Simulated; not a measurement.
# Tm4Sb4, BLYP: a self-consistent calculation at fixed positions

Program: an electronic-structure code (development build), plane waves with its own PAW datasets. The cell is a slab in vacuum. It was generated, and needn't be a real material.

## Input

Lengths are in Å, energies in eV and positions fractional. Keys for the starting density, mixing and convergence are left out.

```yaml
crystal:
  lattice:
    - [4.321853, 0.0, 0.0]
    - [-2.108115, 3.694204, 0.0]
    - [0.0, 0.0, 29.32918468]
  atoms:
    - { symbol: Tm, position: [0.576781, 0.399934, 0.28981372] }
    - { symbol: Tm, position: [0.887938, 0.074822, 0.41002083] }
    - { symbol: Tm, position: [0.213727, 0.725261, 0.53025767] }
    - { symbol: Tm, position: [0.531182, 0.384603, 0.64999555] }
    - { symbol: Sb, position: [0.257194, 0.759072, 0.34845935] }
    - { symbol: Sb, position: [0.571322, 0.406142, 0.47080534] }
    - { symbol: Sb, position: [0.86295, 0.062901, 0.5907465] }
    - { symbol: Sb, position: [0.183978, 0.707229, 0.71018628] }
kpoints:
  mp_grid: { grid: [5, 5, 1], shift: [0.0, 0.5, 0.0] }
magnetization:
  spin_polarized: false
scf:
  occupations: { method: fermi_dirac }
  lower_state_search: "off"
hamiltonian:
  pseudopotentials: { kind: paw }
  xc: blyp
efield:
  axis: 3
  dipole_correction: true
basis:
  ecutwfc: 420
```

## Result

- Free energy: -77747.4029 eV per cell, -9718.4254 eV per atom (its zero depends on the PAW datasets)
- Energy extrapolated to zero smearing: -77746.6392 eV per cell
- Valence electrons: 152
- k-points at the start of the run: 13
- Spin: not polarised

Electrons near each atom are the smooth valence density's integral over a sphere (radii in Å: Tm 1.40, Sb 1.40). The spheres may overlap, only waves up to 11 Å⁻¹ are summed, and the values aren't ionic charges.

| Atom | Electrons |
|---|---|
| Tm 1 | 20.87 |
| Tm 2 | 20.90 |
| Tm 3 | 20.91 |
| Tm 4 | 20.92 |
| Sb 5 | 13.38 |
| Sb 6 | 13.36 |
| Sb 7 | 13.35 |
| Sb 8 | 13.05 |

Long-wave Fourier components of the smooth valence density, as its integral over the cell times exp(-iG·r), in electrons:

| h k l | d, Å | Re | Im |
|---|---|---|---|
| 0 0 1 | 29.329 | -100 | -3.95 |
| 0 0 2 | 14.665 | 5.98 | 0.24 |
| 0 0 3 | 9.776 | 33.2 | 5.11 |
| 0 0 4 | 7.332 | -6.10 | -1.98 |
| 0 0 5 | 5.866 | -20.1 | -5.98 |
| 0 0 6 | 4.888 | 7.06 | 4.08 |
| 0 0 7 | 4.190 | 13.6 | 12.0 |
| 1 0 0 | 3.754 | -14.4 | -1.70 |
| 1 0 1 | 3.723 | 13.2 | 5.02 |
| 1 0 -1 | 3.723 | -9.98 | -4.18 |
| 1 -1 0 | 3.707 | -4.56 | -15.5 |
| 0 1 0 | 3.694 | -15.6 | -1.91 |
| 1 -1 1 | 3.678 | 3.26 | -5.78 |
| 1 -1 -1 | 3.678 | 4.64 | 7.06 |

This state isn't known to be the ground state.
